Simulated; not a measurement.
# Cs, a composed functional: a self-consistent calculation at fixed positions

Program: an electronic-structure code (development build), plane waves with its own PAW datasets. The cell is a known structure type with other elements put in, at an estimated volume. It was generated, and needn't be a real material.

## Input

Lengths are in Å, energies in eV and positions fractional. Keys for the starting density, mixing and convergence are left out.

```yaml
crystal:
  lattice:
    - [-2.743448, 2.743448, 2.743448]
    - [2.743448, -2.743448, 2.743448]
    - [2.743448, 2.743448, -2.743448]
  atoms:
    - { symbol: Cs, position: [0.0, 0.0, 0.0] }
kpoints:
  mp_grid: { grid: [5, 5, 5], shift: [0.0, 0.0, 0.0] }
magnetization:
  spin_polarized: false
scf:
  occupations: { method: fermi_dirac }
  lower_state_search: "off"
hamiltonian:
  pseudopotentials: { kind: paw }
  xc: { exchange: { b88: 0.6, rpw86: 0.4 }, correlation: lyp }
basis:
  ecutwfc: 420
```

## Result

- Free energy: -5701.9718 eV per cell, -5701.9718 eV per atom (its zero depends on the PAW datasets)
- Energy extrapolated to zero smearing: -5701.9525 eV per cell
- Valence electrons: 9
- k-points at the start of the run: 10
- Spin: not polarised

Electrons near each atom are the smooth valence density's integral over a sphere (radii in Å: Cs 1.40). The spheres may overlap, only waves up to 11 Å⁻¹ are summed, and the values aren't ionic charges.

| Atom | Electrons |
|---|---|
| Cs 1 | 6.64 |

Long-wave Fourier components of the smooth valence density, as its integral over the cell times exp(-iG·r), in electrons:

| h k l | d, Å | Re | Im |
|---|---|---|---|
| 0 0 1 | 3.880 | 4.45 | 0.00 |
| 0 1 0 | 3.880 | 4.45 | 0.00 |
| 0 1 -1 | 3.880 | 4.45 | 0.00 |
| 1 0 0 | 3.880 | 4.45 | 0.00 |
| 1 0 -1 | 3.880 | 4.45 | 0.00 |
| 1 -1 0 | 3.880 | 4.45 | 0.00 |
| 1 1 -1 | 2.743 | 2.43 | 0.00 |
| 1 -1 1 | 2.743 | 2.43 | 0.00 |
| 1 -1 -1 | 2.743 | 2.43 | 0.00 |
| 0 1 1 | 2.240 | 1.22 | 0.00 |
| 0 1 -2 | 2.240 | 1.22 | 0.00 |
| 0 2 -1 | 2.240 | 1.22 | 0.00 |
| 1 0 1 | 2.240 | 1.22 | 0.00 |
| 1 0 -2 | 2.240 | 1.22 | 0.00 |

This state isn't known to be the ground state.
